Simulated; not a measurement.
# Rb2Cu6Se4, PBE: a self-consistent calculation at fixed positions

Program: an electronic-structure code (development build), plane waves with its own PAW datasets. The cell is a known structure type with other elements put in, then strained and with its atoms displaced. It was generated, and needn't be a real material.

## Input

Lengths are in Å, energies in eV and positions fractional. Keys for the starting density, mixing and convergence are left out.

```yaml
crystal:
  lattice:
    - [0.034557, 4.135733, 0.01033]
    - [7.650951, -2.002921, -0.105755]
    - [3.381281, 0.007452, -8.244675]
  atoms:
    - { symbol: Rb, position: [0.119945, 0.251152, 0.965651] }
    - { symbol: Rb, position: [0.87832, 0.73465, 0.02944] }
    - { symbol: Cu, position: [0.619536, 0.206434, 0.352667] }
    - { symbol: Cu, position: [0.394189, 0.812896, 0.632491] }
    - { symbol: Cu, position: [0.677534, 0.363944, 0.585827] }
    - { symbol: Cu, position: [0.311175, 0.640545, 0.435802] }
    - { symbol: Cu, position: [0.050169, 0.113888, 0.611288] }
    - { symbol: Cu, position: [0.929293, 0.876042, 0.400029] }
    - { symbol: Se, position: [0.476117, 0.964173, 0.248041] }
    - { symbol: Se, position: [0.500594, 0.023753, 0.751145] }
    - { symbol: Se, position: [0.225173, 0.392685, 0.334007] }
    - { symbol: Se, position: [0.816807, 0.613255, 0.667277] }
kpoints:
  mp_grid: { grid: [5, 3, 3], shift: [0.5, 0.0, 0.5] }
magnetization:
  spin_polarized: false
scf:
  occupations: { method: fermi_dirac }
  lower_state_search: "off"
hamiltonian:
  pseudopotentials: { kind: paw }
  xc: pbe
basis:
  ecutwfc: 420
```

## Result

- Free energy: -68166.6240 eV per cell, -5680.5520 eV per atom (its zero depends on the PAW datasets)
- Energy extrapolated to zero smearing: -68166.6226 eV per cell
- Valence electrons: 196
- k-points at the start of the run: 23
- Spin: not polarised

Electrons near each atom are the smooth valence density's integral over a sphere (radii in Å: Rb 1.40, Cu 1.40, Se 1.40). The spheres may overlap, only waves up to 11 Å⁻¹ are summed, and the values aren't ionic charges.

| Atom | Electrons |
|---|---|
| Rb 1 | 7.47 |
| Rb 2 | 7.45 |
| Cu 3 | 18.52 |
| Cu 4 | 18.65 |
| Cu 5 | 18.52 |
| Cu 6 | 18.57 |
| Cu 7 | 18.59 |
| Cu 8 | 18.61 |
| Se 9 | 15.23 |
| Se 10 | 15.31 |
| Se 11 | 15.10 |
| Se 12 | 15.17 |

Long-wave Fourier components of the smooth valence density, as its integral over the cell times exp(-iG·r), in electrons:

| h k l | d, Å | Re | Im |
|---|---|---|---|
| 0 0 1 | 8.200 | -83.8 | 2.42 |
| 0 1 0 | 7.056 | 20.5 | 1.93 |
| 0 1 1 | 6.832 | -3.29 | -1.72 |
| 0 1 -1 | 4.541 | 8.99 | -4.30 |
| 0 1 2 | 4.364 | -16.9 | 5.06 |
| 0 0 2 | 4.100 | -7.61 | -3.42 |
| 1 0 0 | 3.987 | -17.8 | -0.23 |
| 1 -1 0 | 3.950 | -19.8 | -2.47 |
| 0 2 1 | 3.831 | 26.4 | 0.19 |
| 1 0 1 | 3.745 | -3.33 | 2.99 |
| 1 -1 -1 | 3.729 | -6.22 | 0.05 |
| 0 2 0 | 3.528 | -10.2 | 3.90 |
| 1 0 -1 | 3.446 | 17.2 | -2.47 |
| 0 2 2 | 3.416 | -37.7 | -5.83 |

This state isn't known to be the ground state.
